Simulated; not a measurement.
# KCrF6Ti2, a composed functional: a self-consistent calculation at fixed positions

Program: an electronic-structure code (development build), plane waves with its own PAW datasets. The cell is a known structure type with other elements put in, at an estimated volume. It was generated, and needn't be a real material.

## Input

Lengths are in Å, energies in eV and positions fractional. Keys for the starting density, mixing and convergence are left out.

```yaml
crystal:
  lattice:
    - [0.0, 3.994062, 3.994062]
    - [3.994062, 0.0, 3.994062]
    - [3.994062, 3.994062, 0.0]
  atoms:
    - { symbol: K, position: [0.5, 0.5, 0.5] }
    - { symbol: Cr, position: [0.0, 0.0, 0.0] }
    - { symbol: F, position: [0.785, 0.215, 0.215] }
    - { symbol: F, position: [0.215, 0.785, 0.215] }
    - { symbol: F, position: [0.215, 0.785, 0.785] }
    - { symbol: F, position: [0.785, 0.215, 0.785] }
    - { symbol: F, position: [0.215, 0.215, 0.785] }
    - { symbol: F, position: [0.785, 0.785, 0.215] }
    - { symbol: Ti, position: [0.25, 0.25, 0.25] }
    - { symbol: Ti, position: [0.75, 0.75, 0.75] }
kpoints:
  mp_grid: { grid: [4, 4, 4], shift: [0.0, 0.0, 0.0] }
magnetization:
  spin_polarized: false
scf:
  occupations: { method: fermi_dirac }
  lower_state_search: "off"
hamiltonian:
  pseudopotentials: { kind: paw }
  xc: { exchange: rpbe, correlation: lda }
basis:
  ecutwfc: 420
```

## Result

- Free energy: -14936.8756 eV per cell, -1493.6876 eV per atom (its zero depends on the PAW datasets)
- Energy extrapolated to zero smearing: -14936.6272 eV per cell
- Valence electrons: 89
- k-points at the start of the run: 8
- Spin: not polarised

Electrons near each atom are the smooth valence density's integral over a sphere (radii in Å: K 1.40, Cr 1.40, F 0.96, Ti 1.40). The spheres may overlap, only waves up to 11 Å⁻¹ are summed, and the values aren't ionic charges.

| Atom | Electrons |
|---|---|
| K 1 | 8.24 |
| Cr 2 | 17.67 |
| F 3 | 6.86 |
| F 4 | 6.86 |
| F 5 | 6.86 |
| F 6 | 6.86 |
| F 7 | 6.86 |
| F 8 | 6.86 |
| Ti 9 | 10.48 |
| Ti 10 | 10.48 |

Long-wave Fourier components of the smooth valence density, as its integral over the cell times exp(-iG·r), in electrons:

| h k l | d, Å | Re | Im |
|---|---|---|---|
| 0 0 1 | 4.612 | 12.9 | 0.00 |
| 0 1 0 | 4.612 | 12.9 | 0.00 |
| 1 0 0 | 4.612 | 12.9 | 0.00 |
| 1 1 1 | 4.612 | 12.9 | 0.00 |
| 0 1 1 | 3.994 | 13.1 | 0.00 |
| 1 0 1 | 3.994 | 13.1 | 0.00 |
| 1 1 0 | 3.994 | 13.1 | 0.00 |
| 0 1 -1 | 2.824 | 19.3 | 0.00 |
| 1 0 -1 | 2.824 | 19.3 | 0.00 |
| 1 1 2 | 2.824 | 19.3 | 0.00 |
| 1 -1 0 | 2.824 | 19.3 | 0.00 |
| 1 2 1 | 2.824 | 19.3 | 0.00 |
| 2 1 1 | 2.824 | 19.3 | 0.00 |
| 0 1 2 | 2.409 | 2.29 | 0.00 |

This state isn't known to be the ground state.
